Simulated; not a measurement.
# Ge4Ag4Li8, PBE: a self-consistent calculation at fixed positions

Program: an electronic-structure code (development build), plane waves with its own PAW datasets. The cell is strained, with displaced atoms. It was generated, and needn't be a real material.

## Input

Lengths are in Å, energies in eV and positions fractional. Keys for the starting density, mixing and convergence are left out.

```yaml
crystal:
  lattice:
    - [4.558697, 0.05208, 0.021274]
    - [-2.234246, 3.709549, -0.043879]
    - [-2.196127, 1.096123, 13.580854]
  atoms:
    - { symbol: Ge, position: [0.318667, 0.720848, 0.851186] }
    - { symbol: Ge, position: [0.664823, 0.257541, 0.13332] }
    - { symbol: Ge, position: [0.506309, 0.482002, 0.588702] }
    - { symbol: Ge, position: [0.464925, 0.542254, 0.407893] }
    - { symbol: Ag, position: [0.933923, 0.013061, 0.903426] }
    - { symbol: Ag, position: [0.001388, 0.979034, 0.09144] }
    - { symbol: Ag, position: [0.232812, 0.728503, 0.662873] }
    - { symbol: Ag, position: [0.729398, 0.184519, 0.343774] }
    - { symbol: Li, position: [0.646718, 0.462228, 0.773998] }
    - { symbol: Li, position: [0.398772, 0.588463, 0.217838] }
    - { symbol: Li, position: [0.859433, 0.027199, 0.719095] }
    - { symbol: Li, position: [0.099762, 0.926297, 0.283091] }
    - { symbol: Li, position: [0.189419, 0.836489, 0.487109] }
    - { symbol: Li, position: [0.819348, 0.172333, 0.526895] }
    - { symbol: Li, position: [0.341902, 0.717153, 0.027457] }
    - { symbol: Li, position: [0.631935, 0.350774, 0.963373] }
kpoints:
  mp_grid: { grid: [5, 5, 2], shift: [0.5, 0.0, 0.5] }
magnetization:
  spin_polarized: false
scf:
  occupations: { method: fermi_dirac, width: 0.019 }
  lower_state_search: "off"
hamiltonian:
  pseudopotentials: { kind: paw }
  xc: pbe
basis:
  ecutwfc: 420
```

## Result

- Free energy: -49183.0912 eV per cell, -3073.9432 eV per atom (its zero depends on the PAW datasets)
- Energy extrapolated to zero smearing: -49183.0880 eV per cell
- Valence electrons: 156
- k-points at the start of the run: 25
- Spin: not polarised

Electrons near each atom are the smooth valence density's integral over a sphere (radii in Å: Ge 1.40, Ag 1.40, Li 1.40). The spheres may overlap, only waves up to 11 Å⁻¹ are summed, and the values aren't ionic charges.

| Atom | Electrons |
|---|---|
| Ge 1 | 13.07 |
| Ge 2 | 13.00 |
| Ge 3 | 13.11 |
| Ge 4 | 13.05 |
| Ag 5 | 18.28 |
| Ag 6 | 18.29 |
| Ag 7 | 18.30 |
| Ag 8 | 18.20 |
| Li 9 | 2.93 |
| Li 10 | 2.84 |
| Li 11 | 2.95 |
| Li 12 | 2.85 |
| Li 13 | 2.98 |
| Li 14 | 2.94 |
| Li 15 | 3.07 |
| Li 16 | 3.05 |

Long-wave Fourier components of the smooth valence density, as the integral over the cell of the density times exp(-iG·r), in electrons:

| h k l | d, Å | Re | Im |
|---|---|---|---|
| 0 0 1 | 13.600 | 4.89 | 1.96 |
| 0 0 2 | 6.800 | 4.45 | 0.42 |
| 0 0 3 | 4.534 | 7.27 | -4.50 |
| 1 0 0 | 3.913 | -5.07 | 3.87 |
| 1 0 -1 | 3.862 | 2.24 | 2.94 |
| 1 -1 -1 | 3.827 | 17.3 | -0.91 |
| 1 -1 0 | 3.796 | 0.19 | 12.5 |
| 0 1 0 | 3.725 | 9.32 | 4.74 |
| 1 0 1 | 3.668 | 56.3 | 9.01 |
| 0 1 1 | 3.662 | 0.89 | -8.64 |
| 1 -1 -2 | 3.581 | 50.3 | 0.42 |
| 1 0 -2 | 3.543 | 12.7 | 5.48 |
| 0 1 -1 | 3.527 | 62.9 | 6.00 |
| 1 -1 1 | 3.506 | 2.15 | -3.01 |

This state isn't known to be the ground state.
